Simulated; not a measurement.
# Cr2Lu6O8, RPBE: a self-consistent calculation at fixed positions

Program: an electronic-structure code (development build), plane waves with its own PAW datasets. The cell is a known structure type with other elements put in, at an estimated volume. It was generated, and needn't be a real material.

## Input

Lengths are in Å, energies in eV and positions fractional. Keys for the starting density, mixing and convergence are left out.

```yaml
crystal:
  lattice:
    - [0.0, 4.764964, 3.28956]
    - [0.0, -4.764964, 3.28956]
    - [6.579208, 0.0, -3.28956]
  atoms:
    - { symbol: Cr, position: [0.1315, 0.1315, 0.263] }
    - { symbol: Cr, position: [0.8685, 0.8685, 0.737] }
    - { symbol: Lu, position: [0.614, 0.614, 0.228] }
    - { symbol: Lu, position: [0.386, 0.386, 0.772] }
    - { symbol: Lu, position: [0.5, 0.0, 0.0] }
    - { symbol: Lu, position: [0.0, 0.5, 0.0] }
    - { symbol: Lu, position: [0.75, 0.25, 0.5] }
    - { symbol: Lu, position: [0.25, 0.75, 0.5] }
    - { symbol: O, position: [0.75, 0.75, 0.0] }
    - { symbol: O, position: [0.25, 0.25, 0.0] }
    - { symbol: O, position: [0.5, 0.5, 0.5] }
    - { symbol: O, position: [0.0, 0.0, 0.5] }
    - { symbol: O, position: [0.3869, 0.9157, 0.3026] }
    - { symbol: O, position: [0.6131, 0.0843, 0.6974] }
    - { symbol: O, position: [0.9157, 0.3869, 0.3026] }
    - { symbol: O, position: [0.0843, 0.6131, 0.6974] }
kpoints:
  mp_grid: { grid: [4, 4, 3], shift: [0.0, 0.0, 0.0] }
magnetization:
  spin_polarized: false
scf:
  occupations: { method: fermi_dirac }
  lower_state_search: "off"
hamiltonian:
  pseudopotentials: { kind: paw }
  xc: rpbe
basis:
  ecutwfc: 420
```

## Result

- Free energy: -99797.3473 eV per cell, -6237.3342 eV per atom (its zero depends on the PAW datasets)
- Energy extrapolated to zero smearing: -99797.2120 eV per cell
- Valence electrons: 226
- k-points at the start of the run: 17
- Spin: not polarised

Electrons near each atom are the smooth valence density's integral over a sphere (radii in Å: Cr 1.40, Lu 1.40, O 0.95). The spheres may overlap, only waves up to 11 Å⁻¹ are summed, and the values aren't ionic charges.

| Atom | Electrons |
|---|---|
| Cr 1 | 13.14 |
| Cr 2 | 13.14 |
| Lu 3 | 23.11 |
| Lu 4 | 23.11 |
| Lu 5 | 22.99 |
| Lu 6 | 22.99 |
| Lu 7 | 23.48 |
| Lu 8 | 23.48 |
| O 9 | 5.68 |
| O 10 | 5.68 |
| O 11 | 5.66 |
| O 12 | 5.66 |
| O 13 | 5.75 |
| O 14 | 5.75 |
| O 15 | 5.75 |
| O 16 | 5.75 |

Long-wave Fourier components of the smooth valence density, as its integral over the cell times exp(-iG·r), in electrons:

| h k l | d, Å | Re | Im |
|---|---|---|---|
| 0 0 1 | 6.579 | -3.09 | 0.00 |
| 0 1 0 | 5.007 | -14.9 | 0.00 |
| 0 1 -1 | 5.007 | -14.9 | 0.00 |
| 1 0 0 | 5.007 | -14.9 | 0.00 |
| 1 0 -1 | 5.007 | -14.9 | 0.00 |
| 1 -1 0 | 4.765 | -18.3 | 0.00 |
| 1 -1 1 | 3.859 | 10.1 | 0.00 |
| 1 -1 -1 | 3.859 | 10.1 | 0.00 |
| 0 1 1 | 3.408 | 2.31 | 0.00 |
| 0 1 -2 | 3.408 | 2.31 | 0.00 |
| 1 0 1 | 3.408 | 2.31 | 0.00 |
| 1 0 -2 | 3.408 | 2.31 | 0.00 |
| 0 0 2 | 3.290 | 22.3 | 0.00 |
| 1 1 -1 | 3.290 | -16.0 | 0.00 |

This state isn't known to be the ground state.
